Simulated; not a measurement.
# Cl4Y2, r2SCAN: a self-consistent calculation at fixed positions

Program: an electronic-structure code (development build), plane waves with its own PAW datasets. The cell is a known structure type with other elements put in, at an estimated volume. It was generated, and needn't be a real material.

## Input

Lengths are in Å, energies in eV and positions fractional. Keys for the starting density, mixing and convergence are left out.

```yaml
crystal:
  lattice:
    - [0.0, 0.0, 5.809719]
    - [5.874185, 0.0, 0.0]
    - [2.937093, 5.450155, -2.90486]
  atoms:
    - { symbol: Cl, position: [0.11171, 0.09529, 0.22342] }
    - { symbol: Cl, position: [0.88829, 0.90471, 0.77658] }
    - { symbol: Cl, position: [0.38829, 0.31871, 0.77658] }
    - { symbol: Cl, position: [0.61171, 0.68129, 0.22342] }
    - { symbol: "Y", position: [0.25, 0.0, 0.0] }
    - { symbol: "Y", position: [0.75, 0.0, 0.0] }
kpoints:
  mp_grid: { grid: [4, 4, 4], shift: [0.0, 0.0, 0.0] }
magnetization:
  spin_polarized: false
scf:
  occupations: { method: fermi_dirac }
  lower_state_search: "off"
hamiltonian:
  pseudopotentials: { kind: paw }
  xc: r2scan
basis:
  ecutwfc: 500
```

## Result

- Free energy: -12058.2032 eV per cell, -2009.7005 eV per atom (its zero depends on the PAW datasets)
- Energy extrapolated to zero smearing: -12058.1632 eV per cell
- Valence electrons: 50
- k-points at the start of the run: 18
- Spin: not polarised

Electrons near each atom are the smooth valence density's integral over a sphere (radii in Å: Cl 1.28, Y 1.40). The spheres may overlap, only waves up to 11 Å⁻¹ are summed, and the values aren't ionic charges.

| Atom | Electrons |
|---|---|
| Cl 1 | 6.55 |
| Cl 2 | 6.55 |
| Cl 3 | 6.55 |
| Cl 4 | 6.55 |
| Y 5 | 9.93 |
| Y 6 | 9.93 |

Long-wave Fourier components of the smooth valence density, as its integral over the cell times exp(-iG·r), in electrons:

| h k l | d, Å | Re | Im |
|---|---|---|---|
| 0 0 1 | 5.450 | 20.7 | 0.00 |
| 0 1 0 | 5.171 | 21.1 | 0.00 |
| 0 1 1 | 5.171 | 21.1 | 0.00 |
| 1 1 1 | 3.292 | -15.3 | 0.00 |
| 1 1 -1 | 3.292 | 15.3 | 0.00 |
| 1 -1 0 | 3.292 | 15.3 | 0.00 |
| 1 -1 -2 | 3.292 | -15.3 | 0.00 |
| 0 1 2 | 3.090 | 9.39 | 0.00 |
| 0 1 -1 | 3.090 | 9.39 | 0.00 |
| 0 2 1 | 2.937 | -0.88 | 0.00 |
| 2 0 -1 | 2.905 | 3.28 | 0.00 |
| 0 0 2 | 2.725 | -1.56 | 0.00 |
| 0 2 0 | 2.586 | 7.53 | 0.00 |
| 0 2 2 | 2.586 | 7.53 | 0.00 |

This state isn't known to be the ground state.
